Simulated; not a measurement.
# Ba2B2As6Mg, r2SCAN: a self-consistent calculation at fixed positions

Program: an electronic-structure code (development build), plane waves with its own PAW datasets. The cell is a known structure type with other elements put in, at an estimated volume. It was generated, and needn't be a real material.

## Input

Lengths are in Å, energies in eV and positions fractional. Keys for the starting density, mixing and convergence are left out.

```yaml
crystal:
  lattice:
    - [3.062391, 5.304212, 0.0]
    - [-3.062391, 5.304212, 0.0]
    - [0.0, -3.536141, 6.312399]
  atoms:
    - { symbol: Ba, position: [0.22414, 0.22414, 0.67242] }
    - { symbol: Ba, position: [0.77586, 0.77586, 0.32758] }
    - { symbol: B, position: [0.4099, 0.4099, 0.2297] }
    - { symbol: B, position: [0.5901, 0.5901, 0.7703] }
    - { symbol: As, position: [0.2606, 0.7083, 0.2295] }
    - { symbol: As, position: [0.2606, 0.2606, 0.2295] }
    - { symbol: As, position: [0.7083, 0.2606, 0.2295] }
    - { symbol: As, position: [0.7394, 0.2917, 0.7705] }
    - { symbol: As, position: [0.2917, 0.7394, 0.7705] }
    - { symbol: As, position: [0.7394, 0.7394, 0.7705] }
    - { symbol: Mg, position: [0.0, 0.0, 0.0] }
kpoints:
  mp_grid: { grid: [4, 4, 3], shift: [0.5, 0.5, 0.0] }
magnetization:
  spin_polarized: false
scf:
  occupations: { method: fermi_dirac }
  lower_state_search: "off"
hamiltonian:
  pseudopotentials: { kind: paw }
  xc: r2scan
basis:
  ecutwfc: 500
```

## Result

- Free energy: -43342.7300 eV per cell, -3940.2482 eV per atom (its zero depends on the PAW datasets)
- Energy extrapolated to zero smearing: -43342.6348 eV per cell
- Valence electrons: 126
- k-points at the start of the run: 16
- Spin: not polarised

Electrons near each atom are the smooth valence density's integral over a sphere (radii in Å: Ba 1.40, B 1.15, As 1.40, Mg 1.40). The spheres may overlap, only waves up to 11 Å⁻¹ are summed, and the values aren't ionic charges.

| Atom | Electrons |
|---|---|
| Ba 1 | 7.47 |
| Ba 2 | 7.47 |
| B 3 | 5.55 |
| B 4 | 5.55 |
| As 5 | 14.84 |
| As 6 | 14.84 |
| As 7 | 14.84 |
| As 8 | 14.84 |
| As 9 | 14.84 |
| As 10 | 14.84 |
| Mg 11 | 9.64 |

Long-wave Fourier components of the smooth valence density, as its integral over the cell times exp(-iG·r), in electrons:

| h k l | d, Å | Re | Im |
|---|---|---|---|
| 0 0 1 | 6.312 | 13.0 | 0.00 |
| 0 1 0 | 5.108 | -3.27 | 0.00 |
| 1 0 0 | 5.108 | -3.27 | 0.00 |
| 1 1 -1 | 5.108 | -3.28 | 0.00 |
| 0 1 -1 | 4.628 | 23.1 | 0.00 |
| 1 1 0 | 4.628 | 23.1 | 0.00 |
| 1 0 -1 | 4.628 | 23.1 | 0.00 |
| 0 1 1 | 3.532 | -11.5 | 0.00 |
| 1 0 1 | 3.532 | -11.5 | 0.00 |
| 1 1 -2 | 3.532 | -11.5 | 0.00 |
| 0 0 2 | 3.156 | -60.6 | 0.00 |
| 0 1 -2 | 3.082 | 28.5 | 0.00 |
| 1 0 -2 | 3.082 | 28.5 | 0.00 |
| 1 1 1 | 3.082 | 28.6 | 0.00 |

This state isn't known to be the ground state.
